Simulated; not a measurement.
# SeNa2, revPBE: a self-consistent calculation at fixed positions

Program: an electronic-structure code (development build), plane waves with its own PAW datasets. The cell matches entry 1538738 of the Crystallography Open Database, at 1.037 times its volume per atom.

## Input

Lengths are in Å, energies in eV and positions fractional. Keys for the starting density, mixing and convergence are left out.

```yaml
crystal:
  lattice:
    - [0.0, 3.4529697, 3.4529697]
    - [3.4529697, 0.0, 3.4529697]
    - [3.4529697, 3.4529697, 0.0]
  atoms:
    - { symbol: Se, position: [0.0, 0.0, 0.0] }
    - { symbol: Na, position: [0.25, 0.25, 0.25] }
    - { symbol: Na, position: [0.75, 0.75, 0.75] }
kpoints:
  mp_grid: { grid: [5, 5, 5], shift: [0.0, 0.0, 0.0] }
magnetization:
  spin_polarized: false
scf:
  occupations: { method: fermi_dirac, width: 0.092 }
  lower_state_search: "off"
hamiltonian:
  pseudopotentials: { kind: paw }
  xc: revpbe
basis:
  ecutwfc: 420
```

## Result

- Free energy: -8453.3532 eV per cell, -2817.7844 eV per atom (its zero depends on the PAW datasets)
- Energy extrapolated to zero smearing: -8453.3532 eV per cell
- Valence electrons: 34
- k-points at the start of the run: 10
- Spin: not polarised

Electrons near each atom are the smooth valence density's integral over a sphere (radii in Å: Se 1.40, Na 1.40). The spheres may overlap, only waves up to 11 Å⁻¹ are summed, and the values aren't ionic charges.

| Atom | Electrons |
|---|---|
| Se 1 | 15.03 |
| Na 2 | 8.24 |
| Na 3 | 8.24 |

Long-wave Fourier components of the smooth valence density, as its integral over the cell times exp(-iG·r), in electrons:

| h k l | d, Å | Re | Im |
|---|---|---|---|
| 0 1 0 | 3.987 | 12.9 | 0.00 |
| 1 0 0 | 3.987 | 12.9 | 0.00 |
| 0 0 1 | 3.987 | 12.9 | 0.00 |
| 1 1 1 | 3.987 | 12.9 | 0.00 |
| 0 1 1 | 3.453 | -2.08 | 0.00 |
| 1 0 1 | 3.453 | -2.08 | 0.00 |
| 1 1 0 | 3.453 | -2.08 | 0.00 |
| 1 -1 0 | 2.442 | 21.4 | 0.00 |
| 0 1 -1 | 2.442 | 21.4 | 0.00 |
| 1 0 -1 | 2.442 | 21.4 | 0.00 |
| 1 1 2 | 2.442 | 21.4 | 0.00 |
| 1 2 1 | 2.442 | 21.4 | 0.00 |
| 2 1 1 | 2.442 | 21.4 | 0.00 |
| 0 2 1 | 2.082 | 7.98 | 0.00 |

This state isn't known to be the ground state.
